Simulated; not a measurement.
# GaTa4Se8, a composed functional: a self-consistent calculation at fixed positions

Program: an electronic-structure code (development build), plane waves with its own PAW datasets. The cell is a slab in vacuum. It was generated, and needn't be a real material.

## Input

Lengths are in Å, energies in eV and positions fractional. Keys for the starting density, mixing and convergence are left out.

```yaml
crystal:
  lattice:
    - [7.317279, 0.0, 0.0]
    - [3.635753, -6.217664, 0.0]
    - [0.0, 0.0, 17.313945]
  atoms:
    - { symbol: Ga, position: [0.166319, 0.178327, 0.158535] }
    - { symbol: Ta, position: [0.632763, 0.602071, 0.024597] }
    - { symbol: Ta, position: [0.199148, 0.685717, 0.031601] }
    - { symbol: Ta, position: [0.632983, 0.238309, 0.035971] }
    - { symbol: Ta, position: [0.795479, 0.846859, 0.234973] }
    - { symbol: Se, position: [0.600378, 0.652322, 0.298518] }
    - { symbol: Se, position: [0.219532, 0.631865, 0.295622] }
    - { symbol: Se, position: [0.641725, 0.176234, 0.30057] }
    - { symbol: Se, position: [0.516739, 0.46429, 0.139319] }
    - { symbol: Se, position: [0.993284, 0.984774, 0.128411] }
    - { symbol: Se, position: [0.525789, 0.994418, 0.127095] }
    - { symbol: Se, position: [0.971046, 0.50828, 0.124409] }
    - { symbol: Se, position: [0.167017, 0.152373, 0.302773] }
kpoints:
  mp_grid: { grid: [3, 3, 1], shift: [0.5, 0.0, 0.0] }
magnetization:
  spin_polarized: false
scf:
  occupations: { method: fermi_dirac }
  lower_state_search: "off"
hamiltonian:
  pseudopotentials: { kind: paw }
  xc: { exchange: b88, correlation: lda }
basis:
  ecutwfc: 420
```

## Result

- Free energy: -88183.8622 eV per cell, -6783.3740 eV per atom (its zero depends on the PAW datasets)
- Energy extrapolated to zero smearing: -88183.5884 eV per cell
- Valence electrons: 193
- k-points at the start of the run: 5
- Spin: not polarised

Electrons near each atom are the smooth valence density's integral over a sphere (radii in Å: Ga 1.40, Ta 1.40, Se 1.40). The spheres may overlap, only waves up to 11 Å⁻¹ are summed, and the values aren't ionic charges.

| Atom | Electrons |
|---|---|
| Ga 1 | 12.48 |
| Ta 2 | 11.11 |
| Ta 3 | 10.93 |
| Ta 4 | 11.28 |
| Ta 5 | 11.08 |
| Se 6 | 14.78 |
| Se 7 | 14.74 |
| Se 8 | 15.01 |
| Se 9 | 15.30 |
| Se 10 | 15.24 |
| Se 11 | 15.26 |
| Se 12 | 15.29 |
| Se 13 | 14.73 |

Long-wave Fourier components of the smooth valence density, as its integral over the cell times exp(-iG·r), in electrons:

| h k l | d, Å | Re | Im |
|---|---|---|---|
| 0 0 1 | 17.314 | 69.2 | -137 |
| 0 0 2 | 8.657 | -36.9 | -51.7 |
| 1 0 0 | 6.317 | -13.2 | 6.04 |
| 1 1 0 | 6.296 | 11.8 | 3.71 |
| 0 1 0 | 6.218 | -4.07 | 0.93 |
| 1 0 1 | 5.934 | -2.17 | 13.1 |
| 1 0 -1 | 5.934 | -4.58 | 2.57 |
| 1 1 1 | 5.917 | 10.7 | 2.83 |
| 1 1 -1 | 5.917 | 6.89 | 3.03 |
| 0 1 1 | 5.852 | -9.42 | -3.15 |
| 0 1 -1 | 5.852 | -5.26 | 6.35 |
| 0 0 3 | 5.771 | 14.1 | -11.5 |
| 1 0 2 | 5.103 | 1.43 | -3.19 |
| 1 0 -2 | 5.103 | -9.13 | 12.5 |

This state isn't known to be the ground state.
